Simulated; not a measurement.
# La2Co4, r2SCAN: a self-consistent calculation at fixed positions

Program: an electronic-structure code (development build), plane waves with its own PAW datasets. The cell is a known structure type with other elements put in, at an estimated volume. It was generated, and needn't be a real material.

## Input

Lengths are in Å, energies in eV and positions fractional. Keys for the starting density, mixing and convergence are left out.

```yaml
crystal:
  lattice:
    - [0.0, 3.59346, 3.59346]
    - [3.59346, 0.0, 3.59346]
    - [3.59346, 3.59346, 0.0]
  atoms:
    - { symbol: La, position: [0.0, 0.0, 0.0] }
    - { symbol: La, position: [0.25, 0.25, 0.25] }
    - { symbol: Co, position: [0.625, 0.625, 0.625] }
    - { symbol: Co, position: [0.125, 0.625, 0.625] }
    - { symbol: Co, position: [0.625, 0.625, 0.125] }
    - { symbol: Co, position: [0.625, 0.125, 0.625] }
kpoints:
  mp_grid: { grid: [4, 4, 4], shift: [0.0, 0.0, 0.0] }
magnetization:
  spin_polarized: false
scf:
  occupations: { method: fermi_dirac, width: 0.0261 }
  lower_state_search: "off"
hamiltonian:
  pseudopotentials: { kind: paw }
  xc: r2scan
basis:
  ecutwfc: 500
```

## Result

- Free energy: -33054.3385 eV per cell, -5509.0564 eV per atom (its zero depends on the PAW datasets)
- Energy extrapolated to zero smearing: -33054.3322 eV per cell
- Valence electrons: 90
- k-points at the start of the run: 8
- Spin: not polarised

Electrons near each atom are the smooth valence density's integral over a sphere (radii in Å: La 1.40, Co 1.39). The spheres may overlap, only waves up to 11 Å⁻¹ are summed, and the values aren't ionic charges.

| Atom | Electrons |
|---|---|
| La 1 | 8.52 |
| La 2 | 8.52 |
| Co 3 | 16.88 |
| Co 4 | 16.88 |
| Co 5 | 16.88 |
| Co 6 | 16.88 |

Long-wave Fourier components of the smooth valence density, as its integral over the cell times exp(-iG·r), in electrons:

| h k l | d, Å | Re | Im |
|---|---|---|---|
| 1 1 1 | 4.149 | -14.2 | -14.2 |
| 0 1 0 | 4.149 | -14.2 | 14.2 |
| 1 0 0 | 4.149 | -14.2 | 14.2 |
| 0 0 1 | 4.149 | -14.2 | 14.2 |
| 0 1 -1 | 2.541 | 5.63 | 0.00 |
| 1 0 -1 | 2.541 | 5.63 | 0.00 |
| 1 1 2 | 2.541 | 5.63 | 0.00 |
| 1 2 1 | 2.541 | 5.63 | 0.00 |
| 1 -1 0 | 2.541 | 5.63 | 0.00 |
| 2 1 1 | 2.541 | 5.63 | 0.00 |
| 0 1 2 | 2.167 | 16.3 | 16.3 |
| 0 2 1 | 2.167 | 16.3 | 16.3 |
| 1 0 2 | 2.167 | 16.3 | 16.3 |
| 1 2 2 | 2.167 | 16.3 | -16.3 |

This state isn't known to be the ground state.
